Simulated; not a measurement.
# Ti2Ge2Zr2, a composed functional: a self-consistent calculation at fixed positions

Program: an electronic-structure code (development build), plane waves with its own PAW datasets. The cell is a known structure type with other elements put in, then strained and with its atoms displaced. It was generated, and needn't be a real material.

## Input

Lengths are in Å, energies in eV and positions fractional. Keys for the starting density, mixing and convergence are left out.

```yaml
crystal:
  lattice:
    - [3.899179, 0.011367, -0.026129]
    - [0.011367, 3.899923, 0.021541]
    - [-0.049392, 0.040719, 7.313926]
  atoms:
    - { symbol: Ti, position: [0.732025, 0.243766, 0.000381] }
    - { symbol: Ti, position: [0.267519, 0.771092, 0.995949] }
    - { symbol: Ge, position: [0.240971, 0.246518, 0.245919] }
    - { symbol: Ge, position: [0.733634, 0.752195, 0.757141] }
    - { symbol: Zr, position: [0.241301, 0.266571, 0.668785] }
    - { symbol: Zr, position: [0.745928, 0.735286, 0.343603] }
kpoints:
  mp_grid: { grid: [5, 5, 3], shift: [0.0, 0.0, 0.0] }
magnetization:
  spin_polarized: false
scf:
  occupations: { method: fermi_dirac, width: 0.0101 }
  lower_state_search: "off"
hamiltonian:
  pseudopotentials: { kind: paw }
  xc:
    exchange: { pbe: { weight: 1.0, kappa: 0.701, mu: 0.2798 } }
    correlation: pbesol
basis:
  ecutwfc: 420
```

## Result

- Free energy: -22144.1582 eV per cell, -3690.6930 eV per atom (its zero depends on the PAW datasets)
- Energy extrapolated to zero smearing: -22144.1564 eV per cell
- Valence electrons: 76
- k-points at the start of the run: 38
- Spin: not polarised

Electrons near each atom are the smooth valence density's integral over a sphere (radii in Å: Ti 1.40, Ge 1.40, Zr 1.40). The spheres may overlap, only waves up to 11 Å⁻¹ are summed, and the values aren't ionic charges.

| Atom | Electrons |
|---|---|
| Ti 1 | 11.18 |
| Ti 2 | 11.18 |
| Ge 3 | 13.31 |
| Ge 4 | 13.37 |
| Zr 5 | 9.97 |
| Zr 6 | 9.93 |

Long-wave Fourier components of the smooth valence density, as its integral over the cell times exp(-iG·r), in electrons:

| h k l | d, Å | Re | Im |
|---|---|---|---|
| 0 0 1 | 7.313 | 11.8 | 0.67 |
| 0 1 0 | 3.900 | 0.39 | -0.07 |
| 1 0 0 | 3.899 | -2.27 | -0.05 |
| 0 0 2 | 3.656 | -11.2 | 1.33 |
| 1 0 -1 | 3.460 | 7.00 | 0.97 |
| 0 1 1 | 3.457 | -7.41 | -0.48 |
| 0 1 -1 | 3.425 | 11.6 | -0.17 |
| 1 0 1 | 3.421 | -10.9 | -1.48 |
| 1 1 0 | 2.765 | -15.8 | -2.53 |
| 1 -1 0 | 2.749 | 15.4 | 1.23 |
| 1 0 -2 | 2.685 | 8.70 | 1.28 |
| 0 1 2 | 2.682 | -9.27 | 0.72 |
| 0 1 -2 | 2.653 | 11.7 | 0.59 |
| 1 0 2 | 2.649 | -10.8 | 0.25 |

This state isn't known to be the ground state.
